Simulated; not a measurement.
# Cl2N2Ti2, PBE0: a self-consistent calculation at fixed positions

Program: an electronic-structure code (development build), plane waves with its own PAW datasets. The cell is strained, with displaced atoms. It was generated, and needn't be a real material.

## Input

Lengths are in Å, energies in eV and positions fractional. Keys for the starting density, mixing and convergence are left out.

```yaml
crystal:
  lattice:
    - [3.953386, 0.000775, -0.02409]
    - [0.000642, 3.228492, 0.021364]
    - [-0.047745, 0.051168, 7.746041]
  atoms:
    - { symbol: Cl, position: [0.999232, 0.982452, 0.34521] }
    - { symbol: Cl, position: [0.483995, 0.534761, 0.65158] }
    - { symbol: "N", position: [0.017618, 0.010657, 0.954755] }
    - { symbol: "N", position: [0.518708, 0.541675, 0.03434] }
    - { symbol: Ti, position: [0.021946, 0.535528, 0.110513] }
    - { symbol: Ti, position: [0.486297, 0.993269, 0.908532] }
kpoints:
  mp_grid: { grid: [3, 4, 2], shift: [0, 0, 0] }
magnetization:
  spin_polarized: false
scf:
  occupations: { method: fermi_dirac }
hamiltonian:
  pseudopotentials: { kind: paw }
  xc: pbe0
basis:
  ecutwfc: 420
```

## Result

The hybrid ran on the mesh above. Its free energy and density were then corrected to a 5×6×3 mesh, by adding the change that a PBE run showed between the two meshes.

- Free energy: -7936.4287 eV per cell, -1322.7381 eV per atom (its zero depends on the PAW datasets)
- Valence electrons: 48
- k-points at the start of the run: 14
- Spin: not polarised

Electrons near each atom are the smooth valence density's integral over a sphere (radii in Å: Cl 1.28, N 1.02, Ti 1.40). The spheres may overlap, only waves up to 11 Å⁻¹ are summed, and the values aren't ionic charges.

| Atom | Electrons |
|---|---|
| Cl 1 | 6.27 |
| Cl 2 | 6.24 |
| N 3 | 5.07 |
| N 4 | 5.19 |
| Ti 5 | 11.43 |
| Ti 6 | 11.96 |

Long-wave Fourier components of the smooth valence density, as its integral over the cell times exp(-iG·r), in electrons:

| h k l | d, Å | Re | Im |
|---|---|---|---|
| 0 0 1 | 7.745 | 19.3 | -0.71 |
| 1 0 0 | 3.953 | -0.07 | -2.35 |
| 0 0 2 | 3.873 | 8.94 | -0.25 |
| 1 0 -1 | 3.539 | -0.88 | 13.3 |
| 1 0 1 | 3.504 | -0.32 | -15.5 |
| 0 1 0 | 3.228 | 0.38 | 4.04 |
| 0 1 1 | 2.994 | 1.56 | 5.70 |
| 0 1 -1 | 2.966 | -0.08 | -2.69 |
| 1 0 -2 | 2.784 | -1.62 | 3.50 |
| 1 0 2 | 2.750 | -2.22 | -4.14 |
| 0 0 3 | 2.582 | 5.92 | 1.38 |
| 1 1 0 | 2.501 | -1.03 | -0.29 |
| 1 -1 0 | 2.500 | -1.32 | 0.02 |
| 0 1 2 | 2.496 | 2.97 | 19.4 |

This state isn't known to be the ground state.
